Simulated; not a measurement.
# Cs2ZrMoO6, PBEsol: a self-consistent calculation at fixed positions

Program: an electronic-structure code (development build), plane waves with its own PAW datasets. The cell is a known structure type with other elements put in, then strained and with its atoms displaced. It was generated, and needn't be a real material.

## Input

Lengths are in Å, energies in eV and positions fractional. Keys for the starting density, mixing and convergence are left out.

```yaml
crystal:
  lattice:
    - [0.040751, 4.295088, 4.365939]
    - [4.349724, -0.000132, 4.406822]
    - [4.288434, 4.274681, 0.061158]
  atoms:
    - { symbol: Cs, position: [0.25011, 0.260629, 0.238891] }
    - { symbol: Cs, position: [0.760394, 0.746534, 0.744391] }
    - { symbol: Zr, position: [0.006681, 0.007613, 0.989147] }
    - { symbol: Mo, position: [0.506942, 0.50182, 0.492126] }
    - { symbol: O, position: [0.736695, 0.265506, 0.276279] }
    - { symbol: O, position: [0.281766, 0.732815, 0.267375] }
    - { symbol: O, position: [0.272108, 0.721903, 0.723467] }
    - { symbol: O, position: [0.73448, 0.273821, 0.724591] }
    - { symbol: O, position: [0.273578, 0.269117, 0.732181] }
    - { symbol: O, position: [0.719537, 0.733827, 0.274366] }
kpoints:
  mp_grid: { grid: [4, 4, 4], shift: [0.5, 0.5, 0.0] }
magnetization:
  spin_polarized: false
scf:
  occupations: { method: fermi_dirac }
  lower_state_search: "off"
hamiltonian:
  pseudopotentials: { kind: paw }
  xc: pbesol
basis:
  ecutwfc: 420
```

## Result

- Free energy: -23568.9875 eV per cell, -2356.8988 eV per atom (its zero depends on the PAW datasets)
- Energy extrapolated to zero smearing: -23568.9872 eV per cell
- Valence electrons: 80
- k-points at the start of the run: 32
- Spin: not polarised

Electrons near each atom are the smooth valence density's integral over a sphere (radii in Å: Cs 1.40, Zr 1.40, Mo 1.40, O 0.95). The spheres may overlap, only waves up to 11 Å⁻¹ are summed, and the values aren't ionic charges.

| Atom | Electrons |
|---|---|
| Cs 1 | 6.75 |
| Cs 2 | 6.75 |
| Zr 3 | 9.59 |
| Mo 4 | 13.35 |
| O 5 | 5.62 |
| O 6 | 5.62 |
| O 7 | 5.62 |
| O 8 | 5.62 |
| O 9 | 5.59 |
| O 10 | 5.61 |

Long-wave Fourier components of the smooth valence density, as its integral over the cell times exp(-iG·r), in electrons:

| h k l | d, Å | Re | Im |
|---|---|---|---|
| 0 1 0 | 5.019 | -6.71 | -0.32 |
| 1 1 1 | 5.018 | -7.52 | -0.07 |
| 1 0 0 | 4.957 | -6.36 | 0.15 |
| 0 0 1 | 4.925 | -6.57 | 0.09 |
| 1 1 0 | 4.355 | 18.4 | -1.47 |
| 0 1 1 | 4.298 | 18.5 | -0.45 |
| 1 0 1 | 4.285 | 18.4 | 0.07 |
| 1 2 1 | 3.096 | 11.5 | -1.66 |
| 2 1 1 | 3.062 | 11.4 | -0.39 |
| 0 1 -1 | 3.047 | 11.0 | -0.99 |
| 1 -1 0 | 3.042 | 11.0 | 0.88 |
| 1 1 2 | 3.027 | 11.3 | 0.72 |
| 1 0 -1 | 3.023 | 11.0 | -2.68 |
| 2 2 1 | 2.638 | -1.33 | 0.00 |

This state isn't known to be the ground state.
